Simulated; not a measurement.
# Au2Ga2Nd, r2SCAN: a self-consistent calculation at fixed positions

Program: an electronic-structure code (development build), plane waves with its own PAW datasets. The cell is a known structure type with other elements put in, then strained and with its atoms displaced. It was generated, and needn't be a real material.

## Input

Lengths are in Å, energies in eV and positions fractional. Keys for the starting density, mixing and convergence are left out.

```yaml
crystal:
  lattice:
    - [-0.002653, 4.335947, -0.017621]
    - [4.362244, -0.002653, 0.016714]
    - [2.159938, 2.187582, -5.126525]
  atoms:
    - { symbol: Au, position: [0.730004, 0.258937, 0.479772] }
    - { symbol: Au, position: [0.236628, 0.736314, 0.53416] }
    - { symbol: Ga, position: [0.414782, 0.383666, 0.245618] }
    - { symbol: Ga, position: [0.624971, 0.570837, 0.836758] }
    - { symbol: Nd, position: [0.033548, 0.945602, 0.02903] }
kpoints:
  mp_grid: { grid: [5, 5, 4], shift: [0.5, 0.0, 0.5] }
magnetization:
  spin_polarized: false
scf:
  occupations: { method: methfessel_paxton, width: 0.0356 }
hamiltonian:
  pseudopotentials: { kind: paw }
  xc: r2scan
basis:
  ecutwfc: 500
```

## Result

- Free energy: -41251.7349 eV per cell, -8250.3470 eV per atom (its zero depends on the PAW datasets)
- Energy extrapolated to zero smearing: -41251.7345 eV per cell
- Valence electrons: 78
- k-points at the start of the run: 50
- Spin: not polarised

Electrons near each atom are the smooth valence density's integral over a sphere (radii in Å: Au 1.40, Ga 1.40, Nd 1.40). The spheres may overlap, only waves up to 11 Å⁻¹ are summed, and the values aren't ionic charges.

| Atom | Electrons |
|---|---|
| Au 1 | 18.04 |
| Au 2 | 17.98 |
| Ga 3 | 12.83 |
| Ga 4 | 12.46 |
| Nd 5 | 11.49 |

Long-wave Fourier components of the smooth valence density, as its integral over the cell times exp(-iG·r), in electrons:

| h k l | d, Å | Re | Im |
|---|---|---|---|
| 0 0 1 | 5.126 | -15.0 | -2.16 |
| 0 1 0 | 4.025 | -11.0 | 0.49 |
| 1 0 1 | 4.005 | -2.14 | 3.30 |
| 0 1 1 | 4.003 | -10.1 | 3.33 |
| 1 0 0 | 3.982 | -8.36 | 0.15 |
| 1 -1 0 | 3.077 | -0.40 | -10.6 |
| 1 1 1 | 3.073 | 0.81 | -6.57 |
| 0 1 -1 | 2.700 | 14.6 | 5.07 |
| 1 0 2 | 2.695 | 1.63 | -6.56 |
| 0 1 2 | 2.680 | 17.5 | -2.99 |
| 1 0 -1 | 2.673 | 8.49 | 0.18 |
| 1 -1 1 | 2.651 | 29.2 | -5.69 |
| 1 1 2 | 2.636 | 28.7 | -2.60 |
| 1 1 0 | 2.635 | 31.2 | 3.31 |

This state isn't known to be the ground state.
